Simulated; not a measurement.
# Fe4Li8SrBa, a composed functional: a self-consistent calculation at fixed positions

Program: an electronic-structure code (development build), plane waves with its own PAW datasets. The cell is a known structure type with other elements put in, at an estimated volume. It was generated, and needn't be a real material.

## Input

Lengths are in Å, energies in eV and positions fractional. Keys for the starting density, mixing and convergence are left out.

```yaml
crystal:
  lattice:
    - [2.905464, 5.032406, 0.0]
    - [-2.905464, 5.032406, 0.0]
    - [0.0, 0.0, 8.623561]
  atoms:
    - { symbol: Fe, position: [0.3333, 0.3334, 0.2293] }
    - { symbol: Fe, position: [0.3333, 0.3334, 0.7707] }
    - { symbol: Fe, position: [0.6667, 0.6666, 0.7707] }
    - { symbol: Fe, position: [0.6667, 0.6666, 0.2293] }
    - { symbol: Li, position: [0.347, 0.653, 0.296] }
    - { symbol: Li, position: [0.0, 0.347, 0.296] }
    - { symbol: Li, position: [0.653, 0.0, 0.296] }
    - { symbol: Li, position: [0.0, 0.653, 0.704] }
    - { symbol: Li, position: [0.653, 0.347, 0.704] }
    - { symbol: Li, position: [0.347, 0.0, 0.704] }
    - { symbol: Li, position: [0.3333, 0.3334, 0.0] }
    - { symbol: Li, position: [0.6667, 0.6666, 0.0] }
    - { symbol: Sr, position: [0.0, 0.0, 0.5] }
    - { symbol: Ba, position: [0.0, 0.0, 0.0] }
kpoints:
  mp_grid: { grid: [4, 4, 2], shift: [0.0, 0.0, 0.0] }
magnetization:
  spin_polarized: false
scf:
  occupations: { method: gaussian, width: 0.0992 }
  lower_state_search: "off"
hamiltonian:
  pseudopotentials: { kind: paw }
  xc: { exchange: r2scan, correlation: pbe }
basis:
  ecutwfc: 500
```

## Result

- Free energy: -29073.1927 eV per cell, -2076.6566 eV per atom (its zero depends on the PAW datasets)
- Energy extrapolated to zero smearing: -29073.1691 eV per cell
- Valence electrons: 108
- k-points at the start of the run: 14
- Spin: not polarised

Electrons near each atom are the smooth valence density's integral over a sphere (radii in Å: Fe 1.40, Li 1.40, Sr 1.40, Ba 1.40). The spheres may overlap, only waves up to 11 Å⁻¹ are summed, and the values aren't ionic charges.

| Atom | Electrons |
|---|---|
| Fe 1 | 15.52 |
| Fe 2 | 15.52 |
| Fe 3 | 15.52 |
| Fe 4 | 15.52 |
| Li 5 | 3.69 |
| Li 6 | 3.69 |
| Li 7 | 3.69 |
| Li 8 | 3.69 |
| Li 9 | 3.69 |
| Li 10 | 3.69 |
| Li 11 | 3.68 |
| Li 12 | 3.68 |
| Sr 13 | 8.07 |
| Ba 14 | 7.36 |

Long-wave Fourier components of the smooth valence density, as its integral over the cell times exp(-iG·r), in electrons:

| h k l | d, Å | Re | Im |
|---|---|---|---|
| 0 0 1 | 8.624 | 8.56 | 0.00 |
| 0 1 0 | 5.032 | -18.0 | 0.00 |
| 1 0 0 | 5.032 | -18.0 | 0.00 |
| 1 1 0 | 5.032 | -18.0 | 0.00 |
| 0 1 1 | 4.346 | -6.28 | 0.00 |
| 0 1 -1 | 4.346 | -6.28 | 0.00 |
| 1 0 1 | 4.346 | -6.28 | 0.00 |
| 1 0 -1 | 4.346 | -6.28 | 0.00 |
| 1 1 1 | 4.346 | -6.28 | 0.00 |
| 1 1 -1 | 4.346 | -6.28 | 0.00 |
| 0 0 2 | 4.312 | -47.2 | 0.00 |
| 0 1 2 | 3.274 | 30.7 | 0.00 |
| 0 1 -2 | 3.274 | 30.7 | 0.00 |
| 1 0 2 | 3.274 | 30.7 | 0.00 |

This state isn't known to be the ground state.
